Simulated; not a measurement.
# Ti2P2, r2SCAN +U: a self-consistent calculation at fixed positions

Program: an electronic-structure code (development build), plane waves with its own PAW datasets. The cell is a known structure type with other elements put in, at an estimated volume. It was generated, and needn't be a real material.

## Input

Lengths are in Å, energies in eV and positions fractional. Keys for the starting density, mixing and convergence are left out.

```yaml
crystal:
  lattice:
    - [2.58822204, 2.58822204, 0.0]
    - [-2.58822204, 2.58822204, 0.0]
    - [0.0, 0.0, 5.17644407]
  atoms:
    - { symbol: Ti, position: [0.0, 0.0, 0.0], spin: 1.0 }
    - { symbol: Ti, position: [0.5, 0.5, 0.5], spin: 1.0 }
    - { symbol: P, position: [0.0, 0.0, 0.5] }
    - { symbol: P, position: [0.5, 0.5, 0.0] }
kpoints:
  mp_grid: { grid: [5, 5, 4], shift: [0.5, 0.5, 0.5] }
magnetization:
  spin_polarized: true
scf:
  occupations: { method: fermi_dirac, width: 0.013 }
hamiltonian:
  pseudopotentials: { kind: paw }
  xc: r2scan
  hubbard:
    projectors: all-electron-ortho-atomic
    sites: [{ species: Ti, l: d, u_eff: 4.95 }]
basis:
  ecutwfc: 500
```

## Result

- Free energy: -6524.2022 eV per cell, -1631.0505 eV per atom (its zero depends on the PAW datasets)
- Energy extrapolated to zero smearing: -6524.2022 eV per cell
- Valence electrons: 34
- k-points at the start of the run: 50 (the crystal's symmetry wasn't imposed)
- Spin: collinear
- Total spin moment of the cell: about 2.0 μB

Electrons near each atom are the smooth valence density's integral over a sphere (radii in Å: Ti 1.40, P 1.39). The spheres may overlap, only waves up to 11 Å⁻¹ are summed, and the values aren't ionic charges. The spin moments are the program's own, from other spheres that don't overlap.

| Atom | Electrons | Spin moment, μB |
|---|---|---|
| Ti 1 | 10.74 | 0.94 |
| Ti 2 | 10.74 | 0.94 |
| P 3 | 4.85 | -0.08 |
| P 4 | 4.85 | -0.08 |

Long-wave Fourier components of the smooth valence density, as the integral over the cell of the density times exp(-iG·r), in electrons:

| h k l | d, Å | Re | Im |
|---|---|---|---|
| 0 1 1 | 2.989 | 10.6 | 0.00 |
| 0 1 -1 | 2.989 | 10.6 | 0.00 |
| 1 0 1 | 2.989 | 10.6 | 0.00 |
| 1 0 -1 | 2.989 | 10.7 | 0.00 |
| 1 1 0 | 2.588 | 15.2 | 0.00 |
| 1 -1 0 | 2.588 | 15.2 | 0.00 |
| 0 0 2 | 2.588 | 15.2 | 0.00 |
| 1 1 -1 | 2.315 | -0.22 | 0.00 |
| 1 -1 -1 | 2.315 | 0.22 | 0.00 |
| 0 1 2 | 2.113 | 0.13 | 0.00 |
| 0 1 -2 | 2.113 | -0.13 | 0.00 |
| 0 2 0 | 1.830 | 8.67 | 0.00 |
| 2 0 0 | 1.830 | 8.70 | 0.00 |
| 1 1 2 | 1.830 | 8.51 | 0.00 |

This state isn't known to be the ground state.
